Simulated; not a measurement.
# HfSn6Fe6, a composed functional: a self-consistent calculation at fixed positions

Program: an electronic-structure code (development build), plane waves with its own PAW datasets. The cell is a known structure type with other elements put in, at an estimated volume. It was generated, and needn't be a real material.

## Input

Lengths are in Å, energies in eV and positions fractional. Keys for the starting density, mixing and convergence are left out.

```yaml
crystal:
  lattice:
    - [2.680502, 4.642762, 0.0]
    - [-2.680502, 4.642762, 0.0]
    - [0.0, 0.0, 8.590859]
  atoms:
    - { symbol: Hf, position: [0.0, 0.0, 0.0] }
    - { symbol: Sn, position: [0.3333, 0.3334, 0.5] }
    - { symbol: Sn, position: [0.6666, 0.6667, 0.5] }
    - { symbol: Sn, position: [0.3333, 0.3334, 0.0] }
    - { symbol: Sn, position: [0.6666, 0.6667, 0.0] }
    - { symbol: Sn, position: [0.0, 0.0, 0.345] }
    - { symbol: Sn, position: [0.0, 0.0, 0.655] }
    - { symbol: Fe, position: [0.5, 0.5, 0.2489] }
    - { symbol: Fe, position: [0.5, 0.0, 0.2489] }
    - { symbol: Fe, position: [0.0, 0.5, 0.2489] }
    - { symbol: Fe, position: [0.0, 0.5, 0.7511] }
    - { symbol: Fe, position: [0.5, 0.0, 0.7511] }
    - { symbol: Fe, position: [0.5, 0.5, 0.7511] }
kpoints:
  mp_grid: { grid: [4, 4, 2], shift: [0.0, 0.0, 0.5] }
magnetization:
  spin_polarized: false
scf:
  occupations: { method: fermi_dirac }
  lower_state_search: "off"
hamiltonian:
  pseudopotentials: { kind: paw }
  xc:
    exchange: { pbe: { weight: 1.0, kappa: 0.68, mu: 0.2156 } }
    correlation: pbesol
basis:
  ecutwfc: 420
```

## Result

- Free energy: -78781.4288 eV per cell, -6060.1099 eV per atom (its zero depends on the PAW datasets)
- Energy extrapolated to zero smearing: -78780.9982 eV per cell
- Valence electrons: 206
- k-points at the start of the run: 7
- Spin: not polarised

Electrons near each atom are the smooth valence density's integral over a sphere (radii in Å: Hf 1.40, Sn 1.40, Fe 1.40). The spheres may overlap, only waves up to 11 Å⁻¹ are summed, and the values aren't ionic charges.

| Atom | Electrons |
|---|---|
| Hf 1 | 23.80 |
| Sn 2 | 12.50 |
| Sn 3 | 12.50 |
| Sn 4 | 12.59 |
| Sn 5 | 12.59 |
| Sn 6 | 12.46 |
| Sn 7 | 12.46 |
| Fe 8 | 15.82 |
| Fe 9 | 15.82 |
| Fe 10 | 15.82 |
| Fe 11 | 15.82 |
| Fe 12 | 15.82 |
| Fe 13 | 15.82 |

Long-wave Fourier components of the smooth valence density, as its integral over the cell times exp(-iG·r), in electrons:

| h k l | d, Å | Re | Im |
|---|---|---|---|
| 0 0 1 | 8.591 | 10.6 | 0.00 |
| 0 1 0 | 4.643 | -6.13 | 0.01 |
| 1 0 0 | 4.643 | -6.13 | -0.01 |
| 1 1 0 | 4.643 | -6.12 | 0.00 |
| 0 0 2 | 4.295 | -26.0 | 0.00 |
| 0 1 1 | 4.085 | 8.83 | 0.00 |
| 0 1 -1 | 4.085 | 8.83 | 0.00 |
| 1 0 1 | 4.085 | 8.83 | 0.00 |
| 1 0 -1 | 4.085 | 8.83 | 0.00 |
| 1 1 1 | 4.085 | 8.83 | 0.00 |
| 1 1 -1 | 4.085 | 8.83 | 0.00 |
| 0 1 2 | 3.153 | 18.2 | 0.01 |
| 0 1 -2 | 3.153 | 18.2 | 0.01 |
| 1 0 2 | 3.153 | 18.2 | -0.01 |

This state isn't known to be the ground state.
